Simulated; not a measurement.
# Ti4P4, r2SCAN: a self-consistent calculation at fixed positions

Program: an electronic-structure code (development build), plane waves with its own PAW datasets. The cell is a slab in vacuum. It was generated, and needn't be a real material.

## Input

Lengths are in Å, energies in eV and positions fractional. Keys for the starting density, mixing and convergence are left out.

```yaml
crystal:
  lattice:
    - [11.777203, 0.0, 0.0]
    - [0.099643, -3.715076, 0.0]
    - [0.0, 0.0, 17.08854325]
  atoms:
    - { symbol: Ti, position: [0.128433, 0.552986, 0.44208461] }
    - { symbol: Ti, position: [0.635552, 0.033691, 0.51288809] }
    - { symbol: Ti, position: [0.364552, 0.54451, 0.43499508] }
    - { symbol: Ti, position: [0.881769, 0.043785, 0.50280241] }
    - { symbol: P, position: [0.999507, 0.554772, 0.56500492] }
    - { symbol: P, position: [0.508853, 0.545593, 0.55703525] }
    - { symbol: P, position: [0.253008, 0.058908, 0.50434474] }
    - { symbol: P, position: [0.747018, 0.546533, 0.44500811] }
kpoints:
  mp_grid: { grid: [2, 5, 1], shift: [0.5, 0.0, 0.0] }
magnetization:
  spin_polarized: false
scf:
  occupations: { method: fermi_dirac }
hamiltonian:
  pseudopotentials: { kind: paw }
  xc: r2scan
basis:
  ecutwfc: 500
efield:
  axis: 3
  dipole_correction: true
```

## Result

- Free energy: -13051.2996 eV per cell, -1631.4125 eV per atom (its zero depends on the PAW datasets)
- Energy extrapolated to zero smearing: -13051.1336 eV per cell
- Valence electrons: 68
- k-points at the start of the run: 5
- Spin: not polarised

Electrons near each atom are the smooth valence density's integral over a sphere (radii in Å: Ti 1.40, P 1.39). The spheres may overlap, only waves up to 11 Å⁻¹ are summed, and the values aren't ionic charges.

| Atom | Electrons |
|---|---|
| Ti 1 | 10.60 |
| Ti 2 | 10.72 |
| Ti 3 | 10.60 |
| Ti 4 | 10.64 |
| P 5 | 4.32 |
| P 6 | 4.34 |
| P 7 | 4.37 |
| P 8 | 4.45 |

Long-wave Fourier components of the smooth valence density, as its integral over the cell times exp(-iG·r), in electrons:

| h k l | d, Å | Re | Im |
|---|---|---|---|
| 0 0 1 | 17.088 | -63.7 | -5.45 |
| 1 0 0 | 11.773 | 1.13 | -0.20 |
| 1 0 1 | 9.695 | -6.48 | -0.72 |
| 1 0 -1 | 9.695 | 4.21 | -0.62 |
| 0 0 2 | 8.544 | 52.2 | 9.56 |
| 1 0 2 | 6.915 | 10.7 | 3.32 |
| 1 0 -2 | 6.915 | -8.41 | 2.72 |
| 2 0 0 | 5.886 | -2.44 | -0.43 |
| 0 0 3 | 5.696 | -37.2 | -11.6 |
| 2 0 1 | 5.566 | 3.57 | 5.34 |
| 2 0 -1 | 5.566 | 1.46 | -4.32 |
| 1 0 3 | 5.128 | -13.3 | -7.01 |
| 1 0 -3 | 5.128 | 10.8 | -5.38 |
| 2 0 2 | 4.848 | -4.53 | -8.82 |

This state isn't known to be the ground state.
